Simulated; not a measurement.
# Sb6Si2, r2SCAN: a self-consistent calculation at fixed positions

Program: an electronic-structure code (development build), plane waves with its own PAW datasets. The cell is a known structure type with other elements put in, at an estimated volume. It was generated, and needn't be a real material.

## Input

Lengths are in Å, energies in eV and positions fractional. Keys for the starting density, mixing and convergence are left out.

```yaml
crystal:
  lattice:
    - [5.684011, 0.0, 0.0]
    - [0.0, 5.684011, 0.0]
    - [0.0, 0.0, 5.684011]
  atoms:
    - { symbol: Sb, position: [0.25, 0.0, 0.5] }
    - { symbol: Sb, position: [0.5, 0.75, 0.0] }
    - { symbol: Sb, position: [0.75, 0.0, 0.5] }
    - { symbol: Sb, position: [0.5, 0.25, 0.0] }
    - { symbol: Sb, position: [0.0, 0.5, 0.75] }
    - { symbol: Sb, position: [0.0, 0.5, 0.25] }
    - { symbol: Si, position: [0.0, 0.0, 0.0] }
    - { symbol: Si, position: [0.5, 0.5, 0.5] }
kpoints:
  mp_grid: { grid: [3, 3, 3], shift: [0.0, 0.0, 0.0] }
magnetization:
  spin_polarized: false
scf:
  occupations: { method: fermi_dirac }
  lower_state_search: "off"
hamiltonian:
  pseudopotentials: { kind: paw }
  xc: r2scan
basis:
  ecutwfc: 500
```

## Result

- Free energy: -40266.6419 eV per cell, -5033.3302 eV per atom (its zero depends on the PAW datasets)
- Energy extrapolated to zero smearing: -40266.5623 eV per cell
- Valence electrons: 98
- k-points at the start of the run: 4
- Spin: not polarised

Electrons near each atom are the smooth valence density's integral over a sphere (radii in Å: Sb 1.40, Si 1.40). The spheres may overlap, only waves up to 11 Å⁻¹ are summed, and the values aren't ionic charges.

| Atom | Electrons |
|---|---|
| Sb 1 | 13.06 |
| Sb 2 | 13.06 |
| Sb 3 | 13.06 |
| Sb 4 | 13.06 |
| Sb 5 | 13.06 |
| Sb 6 | 13.06 |
| Si 7 | 2.91 |
| Si 8 | 2.91 |

Long-wave Fourier components of the smooth valence density, as its integral over the cell times exp(-iG·r), in electrons:

| h k l | d, Å | Re | Im |
|---|---|---|---|
| 0 1 1 | 4.019 | -17.8 | 0.00 |
| 0 1 -1 | 4.019 | -17.8 | 0.00 |
| 1 0 1 | 4.019 | -17.8 | 0.00 |
| 1 0 -1 | 4.019 | -17.8 | 0.00 |
| 1 1 0 | 4.019 | -17.8 | 0.00 |
| 1 -1 0 | 4.019 | -17.8 | 0.00 |
| 0 0 2 | 2.842 | 18.6 | 0.00 |
| 0 2 0 | 2.842 | 18.6 | 0.00 |
| 2 0 0 | 2.842 | 18.6 | 0.00 |
| 0 1 2 | 2.542 | 30.4 | 0.00 |
| 0 1 -2 | 2.542 | 30.4 | 0.00 |
| 0 2 1 | 2.542 | -30.4 | 0.00 |
| 0 2 -1 | 2.542 | -30.4 | 0.00 |
| 1 0 2 | 2.542 | -30.4 | 0.00 |

This state isn't known to be the ground state.
